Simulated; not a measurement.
# Sr8F15, LDA: a self-consistent calculation at fixed positions

Program: an electronic-structure code (development build), plane waves with its own PAW datasets. The cell is a crystal's, with a point defect. It was generated, and needn't be a real material.

## Input

Lengths are in Å, energies in eV and positions fractional. Keys for the starting density, mixing and convergence are left out.

```yaml
crystal:
  lattice:
    - [0.0, 5.86073709, 5.86073709]
    - [5.86073709, 0.0, 5.86073709]
    - [5.86073709, 5.86073709, 0.0]
  atoms:
    - { symbol: Sr, position: [0.0, 0.0, 0.0], spin: 0.25 }
    - { symbol: Sr, position: [0.0, 0.0, 0.5], spin: 0.25 }
    - { symbol: Sr, position: [0.0, 0.5, 0.0], spin: 0.25 }
    - { symbol: Sr, position: [0.0, 0.5, 0.5] }
    - { symbol: Sr, position: [0.5, 0.0, 0.0], spin: 0.25 }
    - { symbol: Sr, position: [0.5, 0.0, 0.5] }
    - { symbol: Sr, position: [0.5, 0.5, 0.0] }
    - { symbol: Sr, position: [0.5, 0.5, 0.5] }
    - { symbol: F, position: [0.125, 0.125, 0.125] }
    - { symbol: F, position: [0.125, 0.125, 0.625] }
    - { symbol: F, position: [0.125, 0.625, 0.125] }
    - { symbol: F, position: [0.125, 0.625, 0.625] }
    - { symbol: F, position: [0.625, 0.125, 0.125] }
    - { symbol: F, position: [0.625, 0.125, 0.625] }
    - { symbol: F, position: [0.625, 0.625, 0.125] }
    - { symbol: F, position: [0.625, 0.625, 0.625] }
    - { symbol: F, position: [0.375, 0.375, 0.375] }
    - { symbol: F, position: [0.375, 0.375, 0.875] }
    - { symbol: F, position: [0.375, 0.875, 0.375] }
    - { symbol: F, position: [0.375, 0.875, 0.875] }
    - { symbol: F, position: [0.875, 0.375, 0.375] }
    - { symbol: F, position: [0.875, 0.375, 0.875] }
    - { symbol: F, position: [0.875, 0.875, 0.375] }
kpoints:
  mp_grid: { grid: [3, 3, 3], shift: [0.0, 0.0, 0.0] }
magnetization:
  spin_polarized: true
scf:
  occupations: { method: fermi_dirac }
hamiltonian:
  pseudopotentials: { kind: paw }
  xc: lda
basis:
  ecutwfc: 420
```

## Result

- Free energy: -39507.9574 eV per cell, -1717.7373 eV per atom (its zero depends on the PAW datasets)
- Energy extrapolated to zero smearing: -39507.9445 eV per cell
- Valence electrons: 185
- k-points at the start of the run: 4
- Spin: collinear
- Total spin moment of the cell: about 0.9 μB

Electrons near each atom are the smooth valence density's integral over a sphere (radii in Å: Sr 1.40, F 0.96). The spheres may overlap, only waves up to 11 Å⁻¹ are summed, and the values aren't ionic charges. The spin moments are the program's own, from other spheres that don't overlap.

| Atom | Electrons | Spin moment, μB |
|---|---|---|
| Sr 1 | 8.03 | 0.02 |
| Sr 2 | 8.03 | 0.02 |
| Sr 3 | 8.03 | 0.02 |
| Sr 4 | 8.04 | 0.00 |
| Sr 5 | 8.03 | 0.02 |
| Sr 6 | 8.04 | 0.00 |
| Sr 7 | 8.04 | 0.00 |
| Sr 8 | 8.04 | 0.00 |
| F 9 | 6.68 | 0.01 |
| F 10 | 6.68 | 0.01 |
| F 11 | 6.68 | 0.01 |
| F 12 | 6.68 | 0.01 |
| F 13 | 6.68 | 0.01 |
| F 14 | 6.68 | 0.01 |
| F 15 | 6.68 | 0.01 |
| F 16 | 6.68 | 0.00 |
| F 17 | 6.68 | 0.00 |
| F 18 | 6.68 | 0.00 |
| F 19 | 6.68 | 0.00 |
| F 20 | 6.68 | 0.00 |
| F 21 | 6.68 | 0.00 |
| F 22 | 6.68 | 0.00 |
| F 23 | 6.68 | 0.00 |

Long-wave Fourier components of the smooth valence density, as its integral over the cell times exp(-iG·r), in electrons:

| h k l | d, Å | Re | Im |
|---|---|---|---|
| 0 0 1 | 6.767 | -4.75 | -4.73 |
| 0 1 0 | 6.767 | -4.75 | -4.73 |
| 1 0 0 | 6.767 | -4.75 | -4.73 |
| 1 1 1 | 6.767 | 4.75 | -4.73 |
| 0 1 1 | 5.861 | 0.00 | -6.61 |
| 1 0 1 | 5.861 | 0.00 | -6.61 |
| 1 1 0 | 5.861 | 0.00 | -6.61 |
| 0 1 -1 | 4.144 | -6.18 | 0.00 |
| 1 0 -1 | 4.144 | -6.18 | 0.00 |
| 1 1 2 | 4.144 | 6.18 | 0.00 |
| 1 2 1 | 4.144 | 6.18 | 0.00 |
| 1 -1 0 | 4.144 | -6.18 | 0.00 |
| 2 1 1 | 4.144 | 6.18 | 0.00 |
| 1 1 -1 | 3.534 | -4.15 | -4.17 |

This state isn't known to be the ground state.
